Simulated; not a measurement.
# Pb2Ga4P8, a composed functional: a self-consistent calculation at fixed positions

Program: an electronic-structure code (development build), plane waves with its own PAW datasets. The cell is a known structure type with other elements put in, at an estimated volume. It was generated, and needn't be a real material.

## Input

Lengths are in Å, energies in eV and positions fractional. Keys for the starting density, mixing and convergence are left out.

```yaml
crystal:
  lattice:
    - [-9.52579, 0.0, 0.0]
    - [0.0, 0.0, 5.79879]
    - [0.0, 5.234463, 2.899395]
  atoms:
    - { symbol: Pb, position: [0.75, 0.9697, 0.0564] }
    - { symbol: Pb, position: [0.25, 0.0261, 0.9436] }
    - { symbol: Ga, position: [0.9476, 0.2871, 0.3452] }
    - { symbol: Ga, position: [0.0524, 0.6323, 0.6548] }
    - { symbol: Ga, position: [0.5524, 0.2871, 0.3452] }
    - { symbol: Ga, position: [0.4476, 0.6323, 0.6548] }
    - { symbol: P, position: [0.9405, 0.631, 0.3652] }
    - { symbol: P, position: [0.0595, 0.9962, 0.6348] }
    - { symbol: P, position: [0.5595, 0.631, 0.3652] }
    - { symbol: P, position: [0.4405, 0.9962, 0.6348] }
    - { symbol: P, position: [0.0, 0.3257, 0.0] }
    - { symbol: P, position: [0.5, 0.3257, 0.0] }
    - { symbol: P, position: [0.75, 0.1309, 0.3812] }
    - { symbol: P, position: [0.25, 0.5121, 0.6188] }
kpoints:
  mp_grid: { grid: [2, 4, 4], shift: [0.0, 0.0, 0.5] }
magnetization:
  spin_polarized: false
scf:
  occupations: { method: methfessel_paxton, width: 0.0503 }
  lower_state_search: "off"
hamiltonian:
  pseudopotentials: { kind: paw }
  xc: { exchange: slater, correlation: pbe }
basis:
  ecutwfc: 420
```

## Result

- Free energy: -43372.5591 eV per cell, -3098.0399 eV per atom (its zero depends on the PAW datasets)
- Energy extrapolated to zero smearing: -43372.5590 eV per cell
- Valence electrons: 120
- k-points at the start of the run: 12
- Spin: not polarised

Electrons near each atom are the smooth valence density's integral over a sphere (radii in Å: Pb 1.40, Ga 1.40, P 1.39). The spheres may overlap, only waves up to 11 Å⁻¹ are summed, and the values aren't ionic charges.

| Atom | Electrons |
|---|---|
| Pb 1 | 12.10 |
| Pb 2 | 12.10 |
| Ga 3 | 13.56 |
| Ga 4 | 13.56 |
| Ga 5 | 13.56 |
| Ga 6 | 13.56 |
| P 7 | 4.91 |
| P 8 | 4.91 |
| P 9 | 4.91 |
| P 10 | 4.91 |
| P 11 | 4.86 |
| P 12 | 4.86 |
| P 13 | 4.95 |
| P 14 | 4.95 |

Long-wave Fourier components of the smooth valence density, as its integral over the cell times exp(-iG·r), in electrons:

| h k l | d, Å | Re | Im |
|---|---|---|---|
| 0 0 1 | 5.234 | -12.3 | 0.00 |
| 0 1 0 | 5.073 | -0.86 | -8.13 |
| 0 1 1 | 5.073 | -0.86 | -8.13 |
| 2 0 0 | 4.763 | 23.4 | 0.00 |
| 1 0 1 | 4.588 | 26.6 | 0.00 |
| 1 0 -1 | 4.588 | -26.6 | 0.00 |
| 1 1 0 | 4.477 | 9.24 | 4.41 |
| 1 1 1 | 4.477 | -9.24 | -4.41 |
| 1 -1 0 | 4.477 | -9.24 | 4.41 |
| 1 -1 -1 | 4.477 | 9.24 | -4.41 |
| 2 0 1 | 3.523 | -30.1 | 0.00 |
| 2 0 -1 | 3.523 | -30.1 | 0.00 |
| 2 1 0 | 3.472 | -31.0 | -3.85 |
| 2 1 1 | 3.472 | -31.0 | -3.85 |

This state isn't known to be the ground state.
